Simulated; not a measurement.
# Ho3Ag3Cr3, PBE +U: a self-consistent calculation at fixed positions

Program: an electronic-structure code (development build), plane waves with its own PAW datasets. The cell is a known structure type with other elements put in, at an estimated volume. It was generated, and needn't be a real material.

## Input

Lengths are in Å, energies in eV and positions fractional. Keys for the starting density, mixing and convergence are left out.

```yaml
crystal:
  lattice:
    - [3.77586859, 6.53999485, 0.0]
    - [-3.77586859, 6.53999485, 0.0]
    - [0.0, 0.0, 4.07898296]
  atoms:
    - { symbol: Ho, position: [0.595, 0.405, 0.5], spin: 4.0 }
    - { symbol: Ho, position: [0.405, 0.0, 0.5], spin: -4.0 }
    - { symbol: Ho, position: [0.0, 0.595, 0.5], spin: 4.0 }
    - { symbol: Ag, position: [0.3333, 0.3334, 0.0], spin: 0.0 }
    - { symbol: Ag, position: [0.6667, 0.6666, 0.0], spin: 0.0 }
    - { symbol: Ag, position: [0.0, 0.0, 0.5], spin: 0.0 }
    - { symbol: Cr, position: [0.25, 0.75, 0.0], spin: -3.0 }
    - { symbol: Cr, position: [0.75, 0.0, 0.0], spin: 3.0 }
    - { symbol: Cr, position: [0.0, 0.25, 0.0], spin: -3.0 }
kpoints:
  mp_grid: { grid: [3, 3, 5], shift: [0.0, 0.0, 0.0] }
magnetization:
  spin_polarized: true
scf:
  occupations: { method: cold, width: 0.1627 }
hamiltonian:
  pseudopotentials: { kind: paw }
  xc: pbe
  hubbard:
    projectors: all-electron-ortho-atomic
    sites:
      - { species: Cr, l: d, u_eff: 2.34 }
      - { species: Ho, l: f, u_eff: 5.44 }
basis:
  ecutwfc: 420
```

## Result

- Free energy: -66856.7840 eV per cell, -7428.5316 eV per atom (its zero depends on the PAW datasets)
- Energy extrapolated to zero smearing: -66856.7780 eV per cell
- Valence electrons: 162
- k-points at the start of the run: 23 (the crystal's symmetry wasn't imposed)
- Spin: collinear
- Total spin moment of the cell: about -0.2 μB

Electrons near each atom are the smooth valence density's integral over a sphere (radii in Å: Ho 1.40, Ag 1.40, Cr 1.40). The spheres may overlap, only waves up to 11 Å⁻¹ are summed, and the values aren't ionic charges. The spin moments are the program's own, from other spheres that don't overlap.

| Atom | Electrons | Spin moment, μB |
|---|---|---|
| Ho 1 | 18.67 | 4.09 |
| Ho 2 | 18.67 | -4.05 |
| Ho 3 | 18.67 | 4.09 |
| Ag 4 | 18.20 | -0.01 |
| Ag 5 | 18.20 | -0.01 |
| Ag 6 | 18.24 | -0.01 |
| Cr 7 | 12.99 | -3.95 |
| Cr 8 | 12.99 | 3.97 |
| Cr 9 | 12.99 | -3.95 |

Long-wave Fourier components of the smooth valence density, as its integral over the cell times exp(-iG·r), in electrons:

| h k l | d, Å | Re | Im |
|---|---|---|---|
| 0 1 0 | 6.540 | 0.46 | 0.00 |
| 1 0 0 | 6.540 | 0.50 | 0.01 |
| 1 1 0 | 6.540 | 0.50 | 0.01 |
| 0 0 1 | 4.079 | 0.53 | 0.00 |
| 1 -1 0 | 3.776 | 13.1 | -10.0 |
| 1 2 0 | 3.776 | 13.1 | -10.0 |
| 2 1 0 | 3.776 | 13.2 | 10.0 |
| 0 1 1 | 3.461 | -7.95 | 0.00 |
| 0 1 -1 | 3.461 | -7.95 | 0.00 |
| 1 0 1 | 3.461 | -7.93 | 0.02 |
| 1 0 -1 | 3.461 | -7.93 | 0.02 |
| 1 1 1 | 3.461 | -7.93 | 0.02 |
| 1 1 -1 | 3.461 | -7.93 | 0.02 |
| 0 2 0 | 3.270 | 14.6 | 0.00 |

A later search on this cell and these settings reached a lower state, so the state above isn't the ground state. An open f shell has many self-consistent states, and a run often ends in a higher one.
